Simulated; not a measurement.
# Er2Sr2Pd2S6, PBEsol: a self-consistent calculation at fixed positions

Program: an electronic-structure code (development build), plane waves with its own PAW datasets. The cell is a known structure type with other elements put in, then strained and with its atoms displaced. It was generated, and needn't be a real material.

## Input

Lengths are in Å, energies in eV and positions fractional. Keys for the starting density, mixing and convergence are left out.

```yaml
crystal:
  lattice:
    - [4.024175, 0.009287, 0.006103]
    - [1.996758, -6.438582, 0.182869]
    - [-0.015694, 0.28013, -10.659233]
  atoms:
    - { symbol: Er, position: [0.992193, 0.011858, 0.999817] }
    - { symbol: Er, position: [0.993404, 0.996853, 0.497229] }
    - { symbol: Sr, position: [0.760052, 0.499178, 0.750815] }
    - { symbol: Sr, position: [0.252148, 0.499389, 0.251111] }
    - { symbol: Pd, position: [0.470933, 0.059884, 0.749429] }
    - { symbol: Pd, position: [0.522996, 0.938482, 0.252253] }
    - { symbol: S, position: [0.359456, 0.267698, 0.937762] }
    - { symbol: S, position: [0.634745, 0.729999, 0.432777] }
    - { symbol: S, position: [0.636697, 0.731244, 0.067154] }
    - { symbol: S, position: [0.356658, 0.27589, 0.567997] }
    - { symbol: S, position: [0.084379, 0.840413, 0.746619] }
    - { symbol: S, position: [0.926433, 0.145037, 0.250222] }
kpoints:
  mp_grid: { grid: [5, 3, 2], shift: [0.5, 0.5, 0.0] }
magnetization:
  spin_polarized: false
scf:
  occupations: { method: fermi_dirac }
  lower_state_search: "off"
hamiltonian:
  pseudopotentials: { kind: paw }
  xc: pbesol
basis:
  ecutwfc: 420
```

## Result

- Free energy: -50070.3766 eV per cell, -4172.5314 eV per atom (its zero depends on the PAW datasets)
- Energy extrapolated to zero smearing: -50069.7561 eV per cell
- Valence electrons: 136
- k-points at the start of the run: 16
- Spin: not polarised

Electrons near each atom are the smooth valence density's integral over a sphere (radii in Å: Er 1.40, Sr 1.40, Pd 1.40, S 1.32). The spheres may overlap, only waves up to 11 Å⁻¹ are summed, and the values aren't ionic charges.

| Atom | Electrons |
|---|---|
| Er 1 | 19.99 |
| Er 2 | 19.99 |
| Sr 3 | 8.00 |
| Sr 4 | 7.99 |
| Pd 5 | 17.39 |
| Pd 6 | 17.47 |
| S 7 | 5.37 |
| S 8 | 5.36 |
| S 9 | 5.34 |
| S 10 | 5.32 |
| S 11 | 5.37 |
| S 12 | 5.42 |

Long-wave Fourier components of the smooth valence density, as its integral over the cell times exp(-iG·r), in electrons:

| h k l | d, Å | Re | Im |
|---|---|---|---|
| 0 0 1 | 10.647 | -0.37 | -0.46 |
| 0 1 0 | 6.436 | 56.4 | -0.70 |
| 0 1 -1 | 5.645 | -11.7 | -1.37 |
| 0 1 1 | 5.381 | 11.4 | -2.64 |
| 0 0 2 | 5.324 | -4.80 | 0.78 |
| 0 1 -2 | 4.216 | 15.0 | -2.23 |
| 0 1 2 | 3.997 | 14.2 | -0.50 |
| 1 0 0 | 3.846 | 3.56 | 0.56 |
| 1 1 0 | 3.836 | 2.89 | -0.07 |
| 1 0 1 | 3.633 | 0.88 | 0.49 |
| 1 1 -1 | 3.631 | 1.78 | -0.63 |
| 1 0 -1 | 3.602 | -0.61 | -0.05 |
| 1 1 1 | 3.587 | -1.70 | -2.27 |
| 0 0 3 | 3.549 | 1.34 | -0.91 |

This state isn't known to be the ground state.
